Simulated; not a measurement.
# Cu2C2S6, a composed functional +U: a self-consistent calculation at fixed positions

Program: an electronic-structure code (development build), plane waves with its own PAW datasets. The cell is a known structure type with other elements put in, at an estimated volume. It was generated, and needn't be a real material.

## Input

Lengths are in Å, energies in eV and positions fractional. Keys for the starting density, mixing and convergence are left out.

```yaml
crystal:
  lattice:
    - [5.90786102, 0.0, 0.0]
    - [-2.95393101, 5.11636683, 0.0]
    - [-2.95393101, 1.70545594, 6.45300109]
  atoms:
    - { symbol: Cu, position: [0.0, 0.0, 0.0] }
    - { symbol: Cu, position: [0.5, 0.5, 0.5] }
    - { symbol: C, position: [0.25, 0.75, 0.75] }
    - { symbol: C, position: [0.75, 0.25, 0.25] }
    - { symbol: S, position: [0.51975, 0.75, 0.75] }
    - { symbol: S, position: [0.25, 0.01975, 0.75] }
    - { symbol: S, position: [0.98025, 0.48025, 0.75] }
    - { symbol: S, position: [0.48025, 0.25, 0.25] }
    - { symbol: S, position: [0.75, 0.98025, 0.25] }
    - { symbol: S, position: [0.01975, 0.51975, 0.25] }
kpoints:
  mp_grid: { grid: [4, 4, 3], shift: [0.0, 0.0, 0.5] }
magnetization:
  spin_polarized: false
scf:
  occupations: { method: fermi_dirac, width: 0.0576 }
  lower_state_search: "off"
hamiltonian:
  pseudopotentials: { kind: paw }
  xc:
    exchange: { pbe: { weight: 1.0, kappa: 1.104, mu: 0.2603 } }
    correlation: lda
  hubbard:
    projectors: all-electron-ortho-atomic
    sites: [{ species: Cu, l: d, u_eff: 4.59 }]
basis:
  ecutwfc: 420
```

## Result

- Free energy: -19442.9650 eV per cell, -1944.2965 eV per atom (its zero depends on the PAW datasets)
- Energy extrapolated to zero smearing: -19442.9401 eV per cell
- Valence electrons: 82
- k-points at the start of the run: 17
- Spin: not polarised

Electrons near each atom are the smooth valence density's integral over a sphere (radii in Å: Cu 1.40, C 1.06, S 1.32). The spheres may overlap, only waves up to 11 Å⁻¹ are summed, and the values aren't ionic charges.

| Atom | Electrons |
|---|---|
| Cu 1 | 18.12 |
| Cu 2 | 18.12 |
| C 3 | 4.82 |
| C 4 | 4.82 |
| S 5 | 5.75 |
| S 6 | 5.75 |
| S 7 | 5.75 |
| S 8 | 5.75 |
| S 9 | 5.75 |
| S 10 | 5.75 |

Eigenvalues of the Hubbard occupation matrices (for one spin):

- Cu 1 3d: 0.97 0.97 1.00 1.00 1.00
- Cu 2 3d: 0.97 0.97 1.00 1.00 1.00

Long-wave Fourier components of the smooth valence density, as its integral over the cell times exp(-iG·r), in electrons:

| h k l | d, Å | Re | Im |
|---|---|---|---|
| 1 0 -1 | 4.523 | 21.0 | 0.00 |
| 1 -1 0 | 4.523 | 21.0 | 0.00 |
| 0 1 1 | 4.523 | 21.0 | 0.00 |
| 1 0 1 | 3.516 | 41.2 | 0.00 |
| 1 -1 -2 | 3.516 | 41.2 | 0.00 |
| 0 1 -1 | 3.516 | 41.2 | 0.00 |
| 0 0 2 | 3.227 | 7.82 | 0.00 |
| 2 -1 -1 | 2.954 | 27.3 | 0.00 |
| 1 1 0 | 2.954 | 27.3 | 0.00 |
| 1 -2 -1 | 2.954 | 27.3 | 0.00 |
| 2 -1 0 | 2.686 | -9.53 | 0.00 |
| 2 -1 -2 | 2.686 | 9.53 | 0.00 |
| 1 1 1 | 2.686 | 9.53 | 0.00 |
| 1 1 -1 | 2.686 | -9.53 | 0.00 |

This state isn't known to be the ground state.
